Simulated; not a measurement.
# Ni2NbGa, a composed functional: a self-consistent calculation at fixed positions

Program: an electronic-structure code (development build), plane waves with its own PAW datasets. The cell is a known structure type with other elements put in, then strained and with its atoms displaced. It was generated, and needn't be a real material.

## Input

Lengths are in Å, energies in eV and positions fractional. Keys for the starting density, mixing and convergence are left out.

```yaml
crystal:
  lattice:
    - [-0.004754, 2.890325, 3.004086]
    - [2.925083, 0.03873, 2.960602]
    - [2.928284, 2.850043, 0.035528]
  atoms:
    - { symbol: Ni, position: [0.33406, 0.182799, 0.206403] }
    - { symbol: Ni, position: [0.705524, 0.773599, 0.789464] }
    - { symbol: Nb, position: [0.522139, 0.446575, 0.496761] }
    - { symbol: Ga, position: [0.964925, 0.053138, 0.048454] }
kpoints:
  mp_grid: { grid: [3, 3, 3], shift: [0, 0, 0] }
magnetization:
  spin_polarized: false
scf:
  occupations: { method: fermi_dirac, width: 0.0656 }
hamiltonian:
  pseudopotentials: { kind: paw }
  xc: { preset: r2scan0, exx: 0.266 }
basis:
  ecutwfc: 500
```

## Result

The hybrid ran on the mesh above. Its free energy and density were then corrected to a 5×5×5 mesh, by adding the change that an r2SCAN run showed between the two meshes.

- Free energy: -20035.6185 eV per cell, -5008.9046 eV per atom (its zero depends on the PAW datasets)
- Valence electrons: 62
- k-points at the start of the run: 14
- Spin: not polarised

Electrons near each atom are the smooth valence density's integral over a sphere (radii in Å: Ni 1.38, Nb 1.40, Ga 1.40). The spheres may overlap, only waves up to 11 Å⁻¹ are summed, and the values aren't ionic charges.

| Atom | Electrons |
|---|---|
| Ni 1 | 18.45 |
| Ni 2 | 18.46 |
| Nb 3 | 11.65 |
| Ga 4 | 12.78 |

Long-wave Fourier components of the smooth valence density, as the integral over the cell of the density times exp(-iG·r), in electrons:

| h k l | d, Å | Re | Im |
|---|---|---|---|
| 1 0 0 | 3.398 | -9.44 | 4.63 |
| 1 1 1 | 3.391 | -2.70 | -5.73 |
| 0 0 1 | 3.336 | 9.14 | -2.97 |
| 0 1 0 | 3.331 | 10.1 | -4.56 |
| 1 1 0 | 2.964 | -11.6 | -0.05 |
| 0 1 1 | 2.929 | -9.61 | -6.55 |
| 1 0 1 | 2.850 | -11.2 | 1.46 |
| 1 0 -1 | 2.086 | 27.0 | 0.61 |
| 2 1 1 | 2.083 | 32.0 | -3.17 |
| 1 2 1 | 2.080 | 28.0 | 0.35 |
| 1 -1 0 | 2.043 | 25.3 | -2.29 |
| 1 1 2 | 2.042 | 28.6 | -3.01 |
| 0 1 -1 | 2.027 | 31.6 | 3.54 |
| 2 1 0 | 1.794 | 12.7 | -0.56 |

This state isn't known to be the ground state. Spin polarisation was switched off, and a magnetic state may lie much lower.
